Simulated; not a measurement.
# RhY2In8, a composed functional: a self-consistent calculation at fixed positions

Program: an electronic-structure code (development build), plane waves with its own PAW datasets. The cell is a slab in vacuum. It was generated, and needn't be a real material.

## Input

Lengths are in Å, energies in eV and positions fractional. Keys for the starting density, mixing and convergence are left out.

```yaml
crystal:
  lattice:
    - [4.524593, 0.0, 0.0]
    - [0.011599, 11.896379, 0.0]
    - [0.0, 0.0, 19.36866097]
  atoms:
    - { symbol: Rh, position: [0.016889, 0.995754, 0.44027654] }
    - { symbol: "Y", position: [0.001862, 0.306107, 0.44494812] }
    - { symbol: "Y", position: [0.985144, 0.696056, 0.44130177] }
    - { symbol: In, position: [0.987235, 0.490719, 0.55643277] }
    - { symbol: In, position: [0.514058, 0.503303, 0.44008857] }
    - { symbol: In, position: [0.987383, 0.12461, 0.55947529] }
    - { symbol: In, position: [0.510566, 0.122737, 0.43885326] }
    - { symbol: In, position: [0.995213, 0.888187, 0.56114674] }
    - { symbol: In, position: [0.494073, 0.878706, 0.43997923] }
    - { symbol: In, position: [0.49447, 0.304572, 0.55884197] }
    - { symbol: In, position: [0.490028, 0.695798, 0.55992986] }
kpoints:
  mp_grid: { grid: [4, 2, 1], shift: [0.0, 0.0, 0.0] }
magnetization:
  spin_polarized: false
scf:
  occupations: { method: fermi_dirac }
  lower_state_search: "off"
hamiltonian:
  pseudopotentials: { kind: paw }
  xc: { exchange: r2scan, correlation: pbe }
efield:
  axis: 3
  dipole_correction: true
  amplitude: -0.271
basis:
  ecutwfc: 500
```

## Result

- Free energy: -59023.3527 eV per cell, -5365.7593 eV per atom (its zero depends on the PAW datasets)
- Energy extrapolated to zero smearing: -59023.2562 eV per cell
- Valence electrons: 143
- k-points at the start of the run: 6
- Spin: not polarised

Electrons near each atom are the smooth valence density's integral over a sphere (radii in Å: Rh 1.40, Y 1.40, In 1.40). The spheres may overlap, only waves up to 11 Å⁻¹ are summed, and the values aren't ionic charges.

| Atom | Electrons |
|---|---|
| Rh 1 | 16.32 |
| Y 2 | 8.82 |
| Y 3 | 8.77 |
| In 4 | 11.39 |
| In 5 | 11.46 |
| In 6 | 11.45 |
| In 7 | 11.55 |
| In 8 | 11.43 |
| In 9 | 11.59 |
| In 10 | 11.41 |
| In 11 | 11.36 |

Long-wave Fourier components of the smooth valence density, as its integral over the cell times exp(-iG·r), in electrons:

| h k l | d, Å | Re | Im |
|---|---|---|---|
| 0 0 1 | 19.369 | -131 | -4.48 |
| 0 1 0 | 11.896 | 12.6 | -0.80 |
| 0 1 1 | 10.137 | -10.7 | -5.39 |
| 0 1 -1 | 10.137 | -12.1 | 7.08 |
| 0 0 2 | 9.684 | 98.6 | 7.97 |
| 0 1 2 | 7.510 | 6.79 | 10.3 |
| 0 1 -2 | 7.510 | 9.45 | -12.3 |
| 0 0 3 | 6.456 | -54.6 | -9.79 |
| 0 2 0 | 5.948 | 9.52 | 1.71 |
| 0 2 1 | 5.686 | -9.15 | -8.65 |
| 0 2 -1 | 5.686 | -8.25 | 5.40 |
| 0 1 3 | 5.674 | -1.93 | -13.2 |
| 0 1 -3 | 5.674 | -5.28 | 15.4 |
| 0 2 2 | 5.069 | 7.20 | 14.0 |

This state isn't known to be the ground state.
